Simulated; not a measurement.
# Cl2Na4, PBE: a self-consistent calculation at fixed positions

Program: an electronic-structure code (development build), plane waves with its own PAW datasets. The cell is a known structure type with other elements put in, then strained and with its atoms displaced. It was generated, and needn't be a real material.

## Input

Lengths are in Å, energies in eV and positions fractional. Keys for the starting density, mixing and convergence are left out.

```yaml
crystal:
  lattice:
    - [4.564066, 0.131591, 0.091077]
    - [-2.168072, 4.042448, -0.11941]
    - [0.119635, -0.112047, 5.880829]
  atoms:
    - { symbol: Cl, position: [0.347651, 0.687964, 0.24871] }
    - { symbol: Cl, position: [0.630414, 0.31505, 0.759316] }
    - { symbol: Na, position: [0.920824, 0.980824, 0.002231] }
    - { symbol: Na, position: [0.96704, 0.961887, 0.47158] }
    - { symbol: Na, position: [0.311666, 0.643698, 0.73168] }
    - { symbol: Na, position: [0.634204, 0.333026, 0.2745] }
kpoints:
  mp_grid: { grid: [5, 5, 3], shift: [0.0, 0.0, 0.5] }
magnetization:
  spin_polarized: false
scf:
  occupations: { method: gaussian, width: 0.277 }
  lower_state_search: "off"
hamiltonian:
  pseudopotentials: { kind: paw }
  xc: pbe
basis:
  ecutwfc: 420
```

## Result

- Free energy: -8107.7532 eV per cell, -1351.2922 eV per atom (its zero depends on the PAW datasets)
- Energy extrapolated to zero smearing: -8107.7122 eV per cell
- Valence electrons: 50
- k-points at the start of the run: 38
- Spin: not polarised

Electrons near each atom are the smooth valence density's integral over a sphere (radii in Å: Cl 1.28, Na 1.40). The spheres may overlap, only waves up to 11 Å⁻¹ are summed, and the values aren't ionic charges.

| Atom | Electrons |
|---|---|
| Cl 1 | 6.28 |
| Cl 2 | 6.26 |
| Na 3 | 8.42 |
| Na 4 | 8.46 |
| Na 5 | 8.41 |
| Na 6 | 8.44 |

Long-wave Fourier components of the smooth valence density, as its integral over the cell times exp(-iG·r), in electrons:

| h k l | d, Å | Re | Im |
|---|---|---|---|
| 0 0 1 | 5.874 | -1.66 | -1.50 |
| 0 1 0 | 4.101 | 2.58 | 2.04 |
| 1 0 0 | 4.084 | 0.02 | 3.30 |
| 1 -1 0 | 3.889 | 3.88 | 1.53 |
| 0 1 -1 | 3.425 | 4.65 | 1.57 |
| 1 0 1 | 3.382 | 5.72 | 2.24 |
| 1 -1 1 | 3.326 | -5.07 | 0.88 |
| 1 0 -1 | 3.325 | -5.30 | 1.73 |
| 0 1 1 | 3.303 | -2.47 | -2.88 |
| 1 -1 -1 | 3.165 | 5.74 | 4.79 |
| 0 0 2 | 2.937 | -6.88 | 2.94 |
| 0 1 -2 | 2.433 | 17.3 | 0.68 |
| 1 -1 2 | 2.407 | 21.3 | 4.44 |
| 1 1 0 | 2.406 | 26.5 | 9.18 |

This state isn't known to be the ground state.
